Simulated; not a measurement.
# Ge2PrH2, PBEsol with spin-orbit coupling: a self-consistent calculation at fixed positions

Program: an electronic-structure code (development build), plane waves with its own PAW datasets. The cell is a known structure type with other elements put in, then strained and with its atoms displaced. It was generated, and needn't be a real material.

## Input

Lengths are in Å, energies in eV and positions fractional. Keys for the starting density, mixing and convergence are left out.

```yaml
crystal:
  lattice:
    - [0.007479, 3.943333, 0.00881]
    - [3.957185, 0.007479, 0.024369]
    - [1.954244, 1.965251, -4.53937]
  atoms:
    - { symbol: Ge, position: [0.371875, 0.372352, 0.24543] }
    - { symbol: Ge, position: [0.636342, 0.627405, 0.774479] }
    - { symbol: Pr, position: [0.984966, 0.012576, 0.984063], spin: 2, spin_axis: [0.0019, 1.0, 0.00223] }
    - { symbol: H, position: [0.739417, 0.264196, 0.500189] }
    - { symbol: H, position: [0.276257, 0.750812, 0.491012] }
kpoints:
  mp_grid: { grid: [5, 5, 4], shift: [0.0, 0.0, 0.5] }
magnetization:
  noncollinear: true
  spin_orbit: true
scf:
  occupations: { method: fermi_dirac, width: 0.0769 }
hamiltonian:
  pseudopotentials: { kind: paw_fr }
  xc: pbesol
basis:
  ecutwfc: 420
```

## Result

- Free energy: -15385.2786 eV per cell, -3077.0557 eV per atom (its zero depends on the PAW datasets)
- Energy extrapolated to zero smearing: -15385.2087 eV per cell
- Valence electrons: 43
- k-points at the start of the run: 100
- Spin: spinor wavefunctions
- Total spin moment of the cell: about (-0.3, 1.3, 1.4) μB

Electrons near each atom are the smooth valence density's integral over a sphere (radii in Å: Ge 1.40, Pr 1.40, H 0.66). The spheres may overlap, only waves up to 11 Å⁻¹ are summed, and the values aren't ionic charges. The spin moments are the program's own, under a smooth weight round each atom that overlaps its neighbours', so an atom can show some of a neighbour's spin and they needn't add up to the total.

| Atom | Electrons | Spin moment (x, y, z), μB |
|---|---|---|
| Ge 1 | 13.25 | 0.00, 0.01, 0.01 |
| Ge 2 | 13.31 | 0.00, 0.00, 0.00 |
| Pr 3 | 10.54 | -0.23, 1.17, 1.24 |
| H 4 | 0.51 | 0.00, 0.00, 0.00 |
| H 5 | 0.51 | 0.00, 0.00, 0.00 |

Long-wave Fourier components of the smooth valence density, as its integral over the cell times exp(-iG·r), in electrons:

| h k l | d, Å | Re | Im |
|---|---|---|---|
| 0 0 1 | 4.556 | 9.26 | 0.73 |
| 0 1 0 | 3.646 | -7.90 | -0.58 |
| 1 0 0 | 3.625 | -7.56 | 1.07 |
| 0 1 1 | 3.613 | -9.46 | 1.19 |
| 1 0 1 | 3.613 | -9.93 | 2.90 |
| 1 1 1 | 2.798 | 22.0 | -0.95 |
| 1 -1 0 | 2.788 | 22.2 | 0.37 |
| 0 1 -1 | 2.424 | 14.8 | 0.00 |
| 1 0 -1 | 2.411 | 15.4 | 0.39 |
| 1 0 2 | 2.401 | 12.3 | -0.21 |
| 1 1 0 | 2.397 | 3.79 | -0.03 |
| 0 1 2 | 2.395 | 12.9 | -0.69 |
| 1 -1 1 | 2.384 | 6.63 | 0.86 |
| 1 -1 -1 | 2.372 | 5.73 | 0.27 |

This state isn't known to be the ground state. An open f shell has many self-consistent states, and a run often ends in a higher one.
